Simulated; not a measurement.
# F6AgNi, PBE +U: a self-consistent calculation at fixed positions

Program: an electronic-structure code (development build), plane waves with its own PAW datasets. The cell is a known structure type with other elements put in, then strained and with its atoms displaced. It was generated, and needn't be a real material.

## Input

Lengths are in Å, energies in eV and positions fractional. Keys for the starting density, mixing and convergence are left out.

```yaml
crystal:
  lattice:
    - [5.108354, 0.078247, 0.01229]
    - [-2.486413, 4.317078, -0.010015]
    - [-0.033722, -2.908295, 4.895575]
  atoms:
    - { symbol: F, position: [0.194526, 0.874072, 0.766039] }
    - { symbol: F, position: [0.809075, 0.036804, 0.715577] }
    - { symbol: F, position: [0.643509, 0.537205, 0.778836] }
    - { symbol: F, position: [0.761816, 0.094587, 0.243801] }
    - { symbol: F, position: [0.157443, 0.895872, 0.247825] }
    - { symbol: F, position: [0.378993, 0.437039, 0.230489] }
    - { symbol: Ag, position: [0.024887, 0.037875, 0.016533] }
    - { symbol: Ni, position: [0.515267, 0.000509, 0.488848] }
kpoints:
  mp_grid: { grid: [4, 5, 4], shift: [0.0, 0.0, 0.0] }
magnetization:
  spin_polarized: true
scf:
  occupations: { method: fermi_dirac, width: 0.0249 }
hamiltonian:
  pseudopotentials: { kind: paw }
  xc: pbe
  hubbard: { projectors: atomic, sites: [{ species: Ni, l: d, u_eff: 2.49 }] }
basis:
  ecutwfc: 420
```

## Result

- Free energy: -18270.7182 eV per cell, -2283.8398 eV per atom (its zero depends on the PAW datasets)
- Energy extrapolated to zero smearing: -18270.7181 eV per cell
- Valence electrons: 79
- k-points at the start of the run: 42
- Spin: collinear
- Total spin moment of the cell: about 1.0 μB

Electrons near each atom are the smooth valence density's integral over a sphere (radii in Å: F 0.96, Ag 1.40, Ni 1.38). The spheres may overlap, only waves up to 11 Å⁻¹ are summed, and the values aren't ionic charges. The spin moments are the program's own, from other spheres that don't overlap.

| Atom | Electrons | Spin moment, μB |
|---|---|---|
| F 1 | 6.73 | -0.01 |
| F 2 | 6.72 | -0.10 |
| F 3 | 6.64 | 0.00 |
| F 4 | 6.72 | 0.01 |
| F 5 | 6.69 | -0.15 |
| F 6 | 6.77 | -0.01 |
| Ag 7 | 19.41 | -0.30 |
| Ni 8 | 17.37 | 1.51 |

Eigenvalues of the Hubbard occupation matrices (spin up; spin down):

- Ni 8 3d: 0.95 0.99 0.99 1.00 1.00; 0.14 0.27 0.99 0.99 1.00

Long-wave Fourier components of the smooth valence density, as its integral over the cell times exp(-iG·r), in electrons:

| h k l | d, Å | Re | Im |
|---|---|---|---|
| 0 0 1 | 4.893 | 1.51 | -2.90 |
| 1 0 0 | 4.276 | -0.43 | 0.77 |
| 0 1 -1 | 4.177 | 3.66 | -0.08 |
| 1 -1 0 | 4.162 | 5.04 | 0.68 |
| 1 0 -1 | 3.809 | 34.7 | -5.49 |
| 1 -1 1 | 3.748 | 33.9 | -1.96 |
| 0 1 0 | 3.742 | 36.5 | -1.10 |
| 1 0 1 | 2.840 | 16.4 | -3.59 |
| 0 1 -2 | 2.809 | 19.5 | -1.72 |
| 1 -1 -1 | 2.797 | 21.1 | -2.44 |
| 1 1 -1 | 2.558 | 14.1 | -5.97 |
| 2 -1 0 | 2.553 | 2.86 | -4.36 |
| 1 -2 1 | 2.491 | 14.1 | 4.34 |
| 1 0 -2 | 2.450 | -2.25 | 3.36 |

This state isn't known to be the ground state.
